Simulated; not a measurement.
# Li2CuO2, r2SCAN: a self-consistent calculation at fixed positions

Program: an electronic-structure code (development build), plane waves with its own PAW datasets. The cell is a slab in vacuum. It was generated, and needn't be a real material.

## Input

Lengths are in Å, energies in eV and positions fractional. Keys for the starting density, mixing and convergence are left out.

```yaml
crystal:
  lattice:
    - [2.938446, 0.0, 0.0]
    - [-0.13857, 3.664539, 0.0]
    - [0.0, 0.0, 20.52422924]
  atoms:
    - { symbol: Li, position: [0.458815, 0.036513, 0.52422575] }
    - { symbol: Li, position: [0.00106, 0.516831, 0.5478449] }
    - { symbol: Cu, position: [0.99268, 0.507481, 0.41414466] }
    - { symbol: O, position: [0.409325, 0.541754, 0.47904497] }
    - { symbol: O, position: [0.017174, 0.049103, 0.58585534] }
kpoints:
  mp_grid: { grid: [6, 5, 1], shift: [0.5, 0.5, 0.0] }
magnetization:
  spin_polarized: false
scf:
  occupations: { method: fermi_dirac, width: 0.011 }
  lower_state_search: "off"
hamiltonian:
  pseudopotentials: { kind: paw }
  xc: r2scan
efield:
  axis: 3
  dipole_correction: true
  amplitude: 0.084
basis:
  ecutwfc: 500
```

## Result

- Free energy: -8176.4317 eV per cell, -1635.2863 eV per atom (its zero depends on the PAW datasets)
- Energy extrapolated to zero smearing: -8176.4295 eV per cell
- Valence electrons: 37
- k-points at the start of the run: 15
- Spin: not polarised

Electrons near each atom are the smooth valence density's integral over a sphere (radii in Å: Li 1.40, Cu 1.40, O 0.95). The spheres may overlap, only waves up to 11 Å⁻¹ are summed, and the values aren't ionic charges.

| Atom | Electrons |
|---|---|
| Li 1 | 3.68 |
| Li 2 | 3.68 |
| Cu 3 | 18.52 |
| O 4 | 5.66 |
| O 5 | 5.45 |

Long-wave Fourier components of the smooth valence density, as its integral over the cell times exp(-iG·r), in electrons:

| h k l | d, Å | Re | Im |
|---|---|---|---|
| 0 0 1 | 20.524 | -32.9 | -6.01 |
| 0 0 2 | 10.262 | 22.1 | 10.1 |
| 0 0 3 | 6.841 | -8.10 | -11.1 |
| 0 0 4 | 5.131 | -4.91 | 8.90 |
| 0 0 5 | 4.105 | 13.4 | -4.33 |
| 0 1 0 | 3.664 | -15.7 | 0.26 |
| 0 1 1 | 3.607 | 15.3 | 10.4 |
| 0 1 -1 | 3.607 | 12.6 | -11.1 |
| 0 1 2 | 3.451 | -11.7 | -17.7 |
| 0 1 -2 | 3.451 | -7.07 | 18.9 |
| 0 0 6 | 3.421 | -15.8 | -1.08 |
| 0 1 3 | 3.230 | 5.85 | 19.6 |
| 0 1 -3 | 3.230 | 0.56 | -21.4 |
| 0 1 4 | 2.982 | 0.39 | -16.0 |

This state isn't known to be the ground state.
